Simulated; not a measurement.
# Sc2Cu4Ga2Sn2F2Te4, r2SCAN: a self-consistent calculation at fixed positions

Program: an electronic-structure code (development build), plane waves with its own PAW datasets. The cell is a stack of two films. It was generated, and needn't be a real material.

## Input

Lengths are in Å, energies in eV and positions fractional. Keys for the starting density, mixing and convergence are left out.

```yaml
crystal:
  lattice:
    - [4.663761, -0.010666, -0.012892]
    - [-2.322644, -4.021947, 0.02978]
    - [-0.045009, -0.094064, 16.266515]
  atoms:
    - { symbol: Sc, position: [0.072649, 0.427169, 0.163584] }
    - { symbol: Sc, position: [0.740308, 0.730403, 0.348392] }
    - { symbol: Cu, position: [0.430945, 0.077726, 0.131749] }
    - { symbol: Cu, position: [0.001819, 0.393775, 0.320235] }
    - { symbol: Cu, position: [0.983309, 0.356214, 0.022596] }
    - { symbol: Cu, position: [0.739186, 0.744996, 0.194699] }
    - { symbol: Ga, position: [0.745226, 0.767398, 0.071026] }
    - { symbol: Ga, position: [0.393438, 0.085527, 0.267218] }
    - { symbol: Sn, position: [0.152895, 0.223931, 0.575964] }
    - { symbol: Sn, position: [0.52372, 0.942324, 0.868588] }
    - { symbol: F, position: [0.477829, 0.875293, 0.436086] }
    - { symbol: F, position: [0.885906, 0.569853, 0.714749] }
    - { symbol: Te, position: [0.524216, 0.882257, 0.650674] }
    - { symbol: Te, position: [0.827852, 0.574148, 0.936007] }
    - { symbol: Te, position: [0.825542, 0.553211, 0.510733] }
    - { symbol: Te, position: [0.243447, 0.272054, 0.790494] }
kpoints:
  mp_grid: { grid: [5, 5, 2], shift: [0.5, 0.0, 0.0] }
magnetization:
  spin_polarized: false
scf:
  occupations: { method: fermi_dirac }
  lower_state_search: "off"
hamiltonian:
  pseudopotentials: { kind: paw }
  xc: r2scan
basis:
  ecutwfc: 500
```

## Result

- Free energy: -80058.3968 eV per cell, -5003.6498 eV per atom (its zero depends on the PAW datasets)
- Energy extrapolated to zero smearing: -80058.2912 eV per cell
- Valence electrons: 230
- k-points at the start of the run: 26
- Spin: not polarised

Electrons near each atom are the smooth valence density's integral over a sphere (radii in Å: Sc 1.40, Cu 1.40, Ga 1.40, Sn 1.40, F 0.96, Te 1.40). The spheres may overlap, only waves up to 11 Å⁻¹ are summed, and the values aren't ionic charges.

| Atom | Electrons |
|---|---|
| Sc 1 | 9.78 |
| Sc 2 | 9.59 |
| Cu 3 | 18.64 |
| Cu 4 | 18.55 |
| Cu 5 | 19.16 |
| Cu 6 | 19.00 |
| Ga 7 | 12.60 |
| Ga 8 | 12.16 |
| Sn 9 | 12.21 |
| Sn 10 | 12.28 |
| F 11 | 6.68 |
| F 12 | 6.65 |
| Te 13 | 14.04 |
| Te 14 | 14.64 |
| Te 15 | 14.17 |
| Te 16 | 14.05 |

Long-wave Fourier components of the smooth valence density, as its integral over the cell times exp(-iG·r), in electrons:

| h k l | d, Å | Re | Im |
|---|---|---|---|
| 0 0 1 | 16.265 | 21.9 | -31.9 |
| 0 0 2 | 8.133 | -9.75 | -21.1 |
| 0 0 3 | 5.422 | -3.94 | 8.41 |
| 0 0 4 | 4.066 | -7.64 | -13.3 |
| 1 0 0 | 4.044 | 8.75 | 26.5 |
| 1 -1 0 | 4.028 | -13.0 | 2.01 |
| 0 1 0 | 4.027 | -11.4 | 1.11 |
| 1 0 1 | 3.925 | 17.5 | 3.55 |
| 1 0 -1 | 3.924 | -12.4 | 16.0 |
| 0 1 1 | 3.920 | 4.80 | -3.00 |
| 1 -1 -1 | 3.919 | 0.51 | -6.26 |
| 1 -1 1 | 3.900 | -9.06 | 2.07 |
| 0 1 -1 | 3.898 | -4.48 | -5.25 |
| 0 1 2 | 3.626 | -14.4 | -13.2 |

This state isn't known to be the ground state.
